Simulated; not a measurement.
# AlCl4, PBE: a self-consistent calculation at fixed positions

Program: an electronic-structure code (development build), plane waves with its own PAW datasets. The system is an isolated atom, molecule or cluster in a periodic box.

## Input

Lengths are in Å, energies in eV and positions fractional. Keys for the starting density, mixing and convergence are left out.

```yaml
crystal:
  lattice:
    - [11.190876, 0.0, 0.0]
    - [0.0, 11.192993, 0.0]
    - [0.0, 0.0, 11.506912]
  atoms:
    - { symbol: Al, position: [0.460068028, 0.452671063, 0.467179896], spin: 1.0 }
    - { symbol: Cl, position: [0.448347484, 0.382118503, 0.655539659], spin: 0.0 }
    - { symbol: Cl, position: [0.398023802, 0.656025392, 0.465203407], spin: 0.0 }
    - { symbol: Cl, position: [0.342778169, 0.343974608, 0.344460341], spin: 0.0 }
    - { symbol: Cl, position: [0.657221831, 0.444072612, 0.405107341], spin: 0.0 }
kpoints:
  mp_grid: { grid: [1, 1, 1], shift: [0.0, 0.0, 0.0] }
magnetization:
  spin_polarized: true
scf:
  occupations: { method: fermi_dirac, width: 0.0171 }
hamiltonian:
  pseudopotentials: { kind: paw }
  xc: pbe
basis:
  ecutwfc: 420
```

## Result

- Free energy: -4859.9296 eV per cell, -971.9859 eV per atom (its zero depends on the PAW datasets)
- Energy extrapolated to zero smearing: -4859.9133 eV per cell
- Valence electrons: 31
- k-points at the start of the run: 1
- Spin: collinear
- Total spin moment of the cell: about 1.0 μB

Electrons near each atom are the smooth valence density's integral over a sphere (radii in Å: Al 1.40, Cl 1.28). The spheres may overlap, only waves up to 11 Å⁻¹ are summed, and the values aren't ionic charges. The spin moments are the program's own, from other spheres that don't overlap.

| Atom | Electrons | Spin moment, μB |
|---|---|---|
| Al 1 | 2.04 | -0.01 |
| Cl 2 | 6.09 | 0.17 |
| Cl 3 | 6.06 | 0.21 |
| Cl 4 | 6.11 | 0.15 |
| Cl 5 | 6.08 | 0.18 |

Long-wave Fourier components of the smooth valence density, as its integral over the cell times exp(-iG·r), in electrons:

| h k l | d, Å | Re | Im |
|---|---|---|---|
| 0 0 1 | 11.507 | -22.0 | -5.72 |
| 0 1 0 | 11.193 | -21.0 | -7.53 |
| 1 0 0 | 11.191 | -21.4 | -6.73 |
| 0 1 1 | 8.023 | 14.0 | 6.22 |
| 0 1 -1 | 8.023 | 16.0 | -0.95 |
| 1 0 1 | 8.023 | 14.6 | 5.36 |
| 1 0 -1 | 8.023 | 15.9 | 2.53 |
| 1 1 0 | 7.914 | 13.5 | 6.64 |
| 1 -1 0 | 7.914 | 15.4 | -2.45 |
| 1 1 1 | 6.521 | -13.4 | -2.03 |
| 1 1 -1 | 6.521 | -9.47 | -2.17 |
| 1 -1 1 | 6.521 | -9.12 | -1.12 |
| 1 -1 -1 | 6.521 | -9.22 | 1.94 |
| 0 0 2 | 5.753 | 4.56 | 8.47 |

This state isn't known to be the ground state.
